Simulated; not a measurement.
# In4Tb8, PBE: a self-consistent calculation at fixed positions

Program: an electronic-structure code (development build), plane waves with its own PAW datasets. The cell is a crystal's, with a point defect. It was generated, and needn't be a real material.

## Input

Lengths are in Å, energies in eV and positions fractional. Keys for the starting density, mixing and convergence are left out.

```yaml
crystal:
  lattice:
    - [8.07539, 4.616063, 0.028318]
    - [-2.707896, 4.643948, -0.001229]
    - [0.018495, 0.008901, 6.734899]
  atoms:
    - { symbol: In, position: [0.188904, 0.517553, 0.224611] }
    - { symbol: Tb, position: [0.651687, 0.976106, 0.256474] }
    - { symbol: In, position: [0.34014, 0.000876, 0.746731] }
    - { symbol: In, position: [0.837876, 0.497438, 0.766609] }
    - { symbol: Tb, position: [0.168456, 0.530996, 0.776594] }
    - { symbol: Tb, position: [0.645687, 0.019124, 0.724375] }
    - { symbol: Tb, position: [0.331187, 0.991183, 0.243532] }
    - { symbol: Tb, position: [0.824738, 0.494961, 0.242439] }
    - { symbol: Tb, position: [0.999809, 0.018241, 0.013935] }
    - { symbol: Tb, position: [0.45804, 0.491552, 0.971931] }
    - { symbol: Tb, position: [0.010818, 0.014215, 0.468757] }
    - { symbol: In, position: [0.524727, 0.47978, 0.496178] }
kpoints:
  mp_grid: { grid: [2, 4, 3], shift: [0.5, 0.0, 0.5] }
magnetization:
  spin_polarized: false
scf:
  occupations: { method: fermi_dirac }
  lower_state_search: "off"
hamiltonian:
  pseudopotentials: { kind: paw }
  xc: pbe
basis:
  ecutwfc: 420
```

## Result

- Free energy: -101904.1970 eV per cell, -8492.0164 eV per atom (its zero depends on the PAW datasets)
- Energy extrapolated to zero smearing: -101901.1447 eV per cell
- Valence electrons: 204
- k-points at the start of the run: 12
- Spin: not polarised

Electrons near each atom are the smooth valence density's integral over a sphere (radii in Å: In 1.40, Tb 1.40). The spheres may overlap, only waves up to 11 Å⁻¹ are summed, and the values aren't ionic charges.

| Atom | Electrons |
|---|---|
| In 1 | 11.64 |
| Tb 2 | 17.03 |
| In 3 | 11.60 |
| In 4 | 11.51 |
| Tb 5 | 16.96 |
| Tb 6 | 16.94 |
| Tb 7 | 16.98 |
| Tb 8 | 16.94 |
| Tb 9 | 16.92 |
| Tb 10 | 16.95 |
| Tb 11 | 16.90 |
| In 12 | 11.48 |

Long-wave Fourier components of the smooth valence density, as its integral over the cell times exp(-iG·r), in electrons:

| h k l | d, Å | Re | Im |
|---|---|---|---|
| 1 0 0 | 9.301 | -2.32 | -1.70 |
| 0 0 1 | 6.735 | 9.10 | -7.86 |
| 1 0 1 | 5.471 | 5.58 | -13.2 |
| 1 0 -1 | 5.439 | -4.66 | -6.68 |
| 0 1 0 | 5.376 | 10.2 | -0.55 |
| 1 -1 0 | 4.672 | -3.71 | 3.87 |
| 2 0 0 | 4.651 | 2.96 | -2.89 |
| 1 1 0 | 4.637 | 5.01 | 3.78 |
| 0 1 -1 | 4.202 | -14.8 | 11.7 |
| 0 1 1 | 4.200 | -9.98 | -9.92 |
| 1 -1 1 | 3.845 | -5.01 | 0.51 |
| 2 0 1 | 3.838 | 10.7 | 18.6 |
| 1 -1 -1 | 3.832 | 11.2 | 11.3 |
| 1 1 1 | 3.824 | -12.9 | 5.76 |

This state isn't known to be the ground state.
